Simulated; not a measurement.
# TmCd2, LDA: a self-consistent calculation at fixed positions

Program: an electronic-structure code (development build), plane waves with its own PAW datasets. The cell is a known structure type with other elements put in, at an estimated volume. It was generated, and needn't be a real material.

## Input

Lengths are in Å, energies in eV and positions fractional. Keys for the starting density, mixing and convergence are left out.

```yaml
crystal:
  lattice:
    - [0.0, 3.4914521, 0.0]
    - [3.4914521, 0.0, 0.0]
    - [1.74572655, 1.74572655, -6.18006135]
  atoms:
    - { symbol: Tm, position: [0.0, 0.0, 0.0] }
    - { symbol: Cd, position: [0.333, 0.333, 0.334] }
    - { symbol: Cd, position: [0.667, 0.667, 0.666] }
kpoints:
  mp_grid: { grid: [5, 5, 3], shift: [0.5, 0.5, 0.5] }
magnetization:
  spin_polarized: false
scf:
  occupations: { method: fermi_dirac }
  lower_state_search: "off"
hamiltonian:
  pseudopotentials: { kind: paw }
  xc: lda
basis:
  ecutwfc: 420
```

## Result

- Free energy: -28918.6245 eV per cell, -9639.5415 eV per atom (its zero depends on the PAW datasets)
- Energy extrapolated to zero smearing: -28918.4425 eV per cell
- Valence electrons: 63
- k-points at the start of the run: 24
- Spin: not polarised

Electrons near each atom are the smooth valence density's integral over a sphere (radii in Å: Tm 1.40, Cd 1.40). The spheres may overlap, only waves up to 11 Å⁻¹ are summed, and the values aren't ionic charges.

| Atom | Electrons |
|---|---|
| Tm 1 | 20.89 |
| Cd 2 | 18.76 |
| Cd 3 | 18.76 |

Long-wave Fourier components of the smooth valence density, as its integral over the cell times exp(-iG·r), in electrons:

| h k l | d, Å | Re | Im |
|---|---|---|---|
| 0 0 1 | 6.180 | 2.47 | 0.00 |
| 0 1 0 | 3.360 | 2.31 | 0.00 |
| 0 1 1 | 3.360 | 2.31 | 0.00 |
| 1 0 0 | 3.360 | 2.31 | 0.00 |
| 1 0 1 | 3.360 | 2.31 | 0.00 |
| 0 0 2 | 3.090 | 2.45 | 0.00 |
| 0 1 2 | 2.664 | 39.2 | 0.00 |
| 0 1 -1 | 2.664 | 39.2 | 0.00 |
| 1 0 2 | 2.664 | 39.2 | 0.00 |
| 1 0 -1 | 2.664 | 39.2 | 0.00 |
| 1 1 1 | 2.469 | 37.0 | 0.00 |
| 1 -1 0 | 2.469 | 37.0 | 0.00 |
| 1 1 0 | 2.293 | 2.47 | 0.00 |
| 1 1 2 | 2.293 | 2.47 | 0.00 |

This state isn't known to be the ground state.
